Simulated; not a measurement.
# LaP, PBEsol: a self-consistent calculation at fixed positions

Program: an electronic-structure code (development build), plane waves with its own PAW datasets. The cell is a known structure type with other elements put in, then strained and with its atoms displaced. It was generated, and needn't be a real material.

## Input

Lengths are in Å, energies in eV and positions fractional. Keys for the starting density, mixing and convergence are left out.

```yaml
crystal:
  lattice:
    - [-8.6e-05, 2.891939, 3.022392]
    - [2.903796, -0.081339, 3.103645]
    - [2.910609, 2.980005, -0.088152]
  atoms:
    - { symbol: La, position: [0.114776, 0.054162, 0.913769], spin: 0.5 }
    - { symbol: P, position: [0.465761, 0.501535, 0.518845], spin: 0.5 }
kpoints:
  mp_grid: { grid: [5, 5, 5], shift: [0.0, 0.0, 0.0] }
magnetization:
  spin_polarized: true
scf:
  occupations: { method: fermi_dirac, width: 0.0242 }
hamiltonian:
  pseudopotentials: { kind: paw }
  xc: pbesol
basis:
  ecutwfc: 420
total_charge: 1.0
```

## Result

- Free energy: -6912.2051 eV per cell, -3456.1026 eV per atom (its zero depends on the PAW datasets)
- Energy extrapolated to zero smearing: -6912.2028 eV per cell
- Valence electrons: 15
- k-points at the start of the run: 63
- Spin: collinear
- Total spin moment of the cell: about 0.6 μB

Electrons near each atom are the smooth valence density's integral over a sphere (radii in Å: La 1.40, P 1.39). The spheres may overlap, only waves up to 11 Å⁻¹ are summed, and the values aren't ionic charges. The spin moments are the program's own, from other spheres that don't overlap.

| Atom | Electrons | Spin moment, μB |
|---|---|---|
| La 1 | 8.11 | 0.07 |
| P 2 | 4.34 | 0.28 |

Long-wave Fourier components of the smooth valence density, as its integral over the cell times exp(-iG·r), in electrons:

| h k l | d, Å | Re | Im |
|---|---|---|---|
| 0 0 1 | 3.523 | 1.95 | 2.95 |
| 0 1 0 | 3.513 | 2.36 | -1.69 |
| 1 1 1 | 3.394 | 1.94 | -2.63 |
| 1 0 0 | 3.393 | 1.42 | -3.74 |
| 1 1 0 | 3.103 | 3.97 | -3.16 |
| 1 0 1 | 2.973 | 5.59 | -0.54 |
| 0 1 1 | 2.907 | 5.32 | 0.53 |
| 0 1 -1 | 2.209 | 1.81 | -1.47 |
| 1 0 -1 | 2.124 | 0.95 | -1.50 |
| 1 2 1 | 2.119 | 1.55 | -1.28 |
| 2 1 1 | 2.090 | 0.93 | -1.43 |
| 1 1 2 | 2.081 | 2.02 | 0.01 |
| 1 -1 0 | 2.076 | 1.87 | -0.52 |
| 1 1 -1 | 1.883 | -0.15 | -1.22 |

This state isn't known to be the ground state.
